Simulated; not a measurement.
# NiSnTh, a composed functional: a self-consistent calculation at fixed positions

Program: an electronic-structure code (development build), plane waves with its own PAW datasets. The cell matches entry 1538960 of the Crystallography Open Database, at 0.972 times its volume per atom.

## Input

Lengths are in Å, energies in eV and positions fractional. Keys for the starting density, mixing and convergence are left out.

```yaml
crystal:
  lattice:
    - [0.0, 3.24135393, 3.24135393]
    - [3.24135393, 0.0, 3.24135393]
    - [3.24135393, 3.24135393, 0.0]
  atoms:
    - { symbol: Ni, position: [0.0, 0.0, 0.0], spin: 2.0 }
    - { symbol: Sn, position: [0.25, 0.25, 0.25] }
    - { symbol: Th, position: [0.75, 0.75, 0.75] }
kpoints:
  mp_grid: { grid: [3, 3, 3], shift: [0, 0, 0] }
magnetization:
  spin_polarized: true
scf:
  occupations: { method: fermi_dirac }
hamiltonian:
  pseudopotentials: { kind: paw }
  xc: { preset: r2scan0, exx: 0.177 }
basis:
  ecutwfc: 500
```

## Result

The hybrid ran on the mesh above. Its free energy and density were then corrected to a 5×5×5 mesh, by adding the change that an r2SCAN run showed between the two meshes.

- Free energy: -25126.1700 eV per cell, -8375.3900 eV per atom (its zero depends on the PAW datasets)
- Valence electrons: 44
- k-points at the start of the run: 4
- Spin: collinear, with every site's spin moment under 0.01 μB

Electrons near each atom are the smooth valence density's integral over a sphere (radii in Å: Ni 1.38, Sn 1.40, Th 1.40). The spheres may overlap, only waves up to 11 Å⁻¹ are summed, and the values aren't ionic charges.

| Atom | Electrons |
|---|---|
| Ni 1 | 17.86 |
| Sn 2 | 12.48 |
| Th 3 | 8.56 |

Long-wave Fourier components of the smooth valence density, as the integral over the cell of the density times exp(-iG·r), in electrons:

| h k l | d, Å | Re | Im |
|---|---|---|---|
| 0 0 1 | 3.743 | 15.1 | -4.19 |
| 0 1 0 | 3.743 | 15.1 | -4.19 |
| 1 0 0 | 3.743 | 15.1 | -4.19 |
| 1 1 1 | 3.743 | 15.1 | 4.19 |
| 0 1 1 | 3.241 | 1.10 | 0.00 |
| 1 0 1 | 3.241 | 1.10 | 0.00 |
| 1 1 0 | 3.241 | 1.10 | 0.00 |
| 0 1 -1 | 2.292 | 19.6 | 0.00 |
| 1 0 -1 | 2.292 | 19.6 | 0.00 |
| 1 1 2 | 2.292 | 19.6 | 0.00 |
| 1 2 1 | 2.292 | 19.6 | 0.00 |
| 1 -1 0 | 2.292 | 19.6 | 0.00 |
| 2 1 1 | 2.292 | 19.6 | 0.00 |
| 0 1 2 | 1.955 | 10.2 | 4.12 |

This state isn't known to be the ground state.
